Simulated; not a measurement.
# LiCoRe2, r2SCAN: a self-consistent calculation at fixed positions

Program: an electronic-structure code (development build), plane waves with its own PAW datasets. The cell is a known structure type with other elements put in, at an estimated volume. It was generated, and needn't be a real material.

## Input

Lengths are in Å, energies in eV and positions fractional. Keys for the starting density, mixing and convergence are left out.

```yaml
crystal:
  lattice:
    - [1.565386, 2.711326, 0.0]
    - [-1.565386, 2.711326, 0.0]
    - [0.0, -1.80755, 5.20829]
  atoms:
    - { symbol: Li, position: [0.5, 0.5, 0.5] }
    - { symbol: Co, position: [0.0, 0.0, 0.0] }
    - { symbol: Re, position: [0.2592, 0.2592, 0.7776] }
    - { symbol: Re, position: [0.7408, 0.7408, 0.2224] }
kpoints:
  mp_grid: { grid: [7, 7, 4], shift: [0.0, 0.0, 0.0] }
magnetization:
  spin_polarized: false
scf:
  occupations: { method: tetrahedron }
  lower_state_search: "off"
hamiltonian:
  pseudopotentials: { kind: paw }
  xc: r2scan
basis:
  ecutwfc: 500
```

## Result

- Free energy: -27090.1699 eV per cell, -6772.5425 eV per atom (its zero depends on the PAW datasets)
- Valence electrons: 50
- k-points at the start of the run: 60
- Spin: not polarised

Electrons near each atom are the smooth valence density's integral over a sphere (radii in Å: Li 1.40, Co 1.39, Re 1.40). The spheres may overlap, only waves up to 11 Å⁻¹ are summed, and the values aren't ionic charges.

| Atom | Electrons |
|---|---|
| Li 1 | 4.68 |
| Co 2 | 19.63 |
| Re 3 | 14.32 |
| Re 4 | 14.32 |

Long-wave Fourier components of the smooth valence density, as its integral over the cell times exp(-iG·r), in electrons:

| h k l | d, Å | Re | Im |
|---|---|---|---|
| 0 0 1 | 5.208 | 16.9 | 0.00 |
| 0 1 0 | 2.671 | 9.26 | 0.00 |
| 1 0 0 | 2.671 | 9.26 | 0.00 |
| 1 1 -1 | 2.671 | 9.26 | 0.00 |
| 0 0 2 | 2.604 | 0.44 | 0.00 |
| 1 1 0 | 2.562 | -0.21 | 0.00 |
| 0 1 -1 | 2.562 | -0.21 | 0.00 |
| 1 0 -1 | 2.562 | -0.21 | 0.00 |
| 1 1 -2 | 2.227 | 22.7 | 0.00 |
| 0 1 1 | 2.227 | 22.7 | 0.00 |
| 1 0 1 | 2.227 | 22.7 | 0.00 |
| 0 1 -2 | 2.048 | 5.48 | 0.00 |
| 1 0 -2 | 2.048 | 5.48 | 0.00 |
| 1 1 1 | 2.048 | 5.48 | 0.00 |

This state isn't known to be the ground state.
